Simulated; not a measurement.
# FeAg2Te2, a composed functional: a self-consistent calculation at fixed positions

Program: an electronic-structure code (development build), plane waves with its own PAW datasets. The system is an isolated atom, molecule or cluster in a periodic box.

## Input

Lengths are in Å, energies in eV and positions fractional. Keys for the starting density, mixing and convergence are left out.

```yaml
crystal:
  lattice:
    - [13.348679, 0.0, 0.0]
    - [0.0, 11.22449, 0.0]
    - [0.0, 0.0, 11.396691]
  atoms:
    - { symbol: Fe, position: [0.477783308, 0.580924642, 0.602627334], spin: 4 }
    - { symbol: Ag, position: [0.428677808, 0.403468972, 0.472552087] }
    - { symbol: Te, position: [0.605041374, 0.421291995, 0.466801517] }
    - { symbol: Te, position: [0.339264525, 0.586385972, 0.397372666] }
    - { symbol: Ag, position: [0.660735475, 0.596531028, 0.594640259] }
kpoints:
  mp_grid: { grid: [1, 1, 1], shift: [0.0, 0.0, 0.0] }
magnetization:
  spin_polarized: true
scf:
  occupations: { method: fermi_dirac }
hamiltonian:
  pseudopotentials: { kind: paw }
  xc:
    exchange: { pbe: { weight: 1.0, kappa: 1.179, mu: 0.1478 } }
    correlation: pbesol
basis:
  ecutwfc: 420
```

## Result

- Free energy: -33397.0367 eV per cell, -6679.4073 eV per atom (its zero depends on the PAW datasets)
- Energy extrapolated to zero smearing: -33396.9570 eV per cell
- Valence electrons: 86
- k-points at the start of the run: 1
- Spin: collinear
- Total spin moment of the cell: about 4.0 μB

Electrons near each atom are the smooth valence density's integral over a sphere (radii in Å: Fe 1.40, Ag 1.40, Te 1.40). The spheres may overlap, only waves up to 11 Å⁻¹ are summed, and the values aren't ionic charges. The spin moments are the program's own, from other spheres that don't overlap.

| Atom | Electrons | Spin moment, μB |
|---|---|---|
| Fe 1 | 15.02 | 3.15 |
| Ag 2 | 18.29 | 0.05 |
| Te 3 | 14.22 | 0.05 |
| Te 4 | 14.05 | 0.10 |
| Ag 5 | 18.03 | 0.01 |

Long-wave Fourier components of the smooth valence density, as its integral over the cell times exp(-iG·r), in electrons:

| h k l | d, Å | Re | Im |
|---|---|---|---|
| 1 0 0 | 13.349 | -62.5 | 1.74 |
| 0 0 1 | 11.397 | -73.0 | 3.84 |
| 0 1 0 | 11.225 | -70.3 | 8.15 |
| 1 0 1 | 8.667 | 39.4 | -6.30 |
| 1 0 -1 | 8.667 | 68.0 | 2.30 |
| 1 1 0 | 8.591 | 50.2 | -3.51 |
| 1 -1 0 | 8.591 | 52.4 | 0.67 |
| 0 1 1 | 7.997 | 51.2 | -6.74 |
| 0 1 -1 | 7.997 | 68.2 | -0.34 |
| 1 1 1 | 6.860 | -24.1 | -3.31 |
| 1 1 -1 | 6.860 | -61.6 | 5.12 |
| 1 -1 1 | 6.860 | -41.2 | 14.0 |
| 1 -1 -1 | 6.860 | -49.3 | -9.12 |
| 2 0 0 | 6.674 | 14.8 | 0.85 |

This state isn't known to be the ground state.
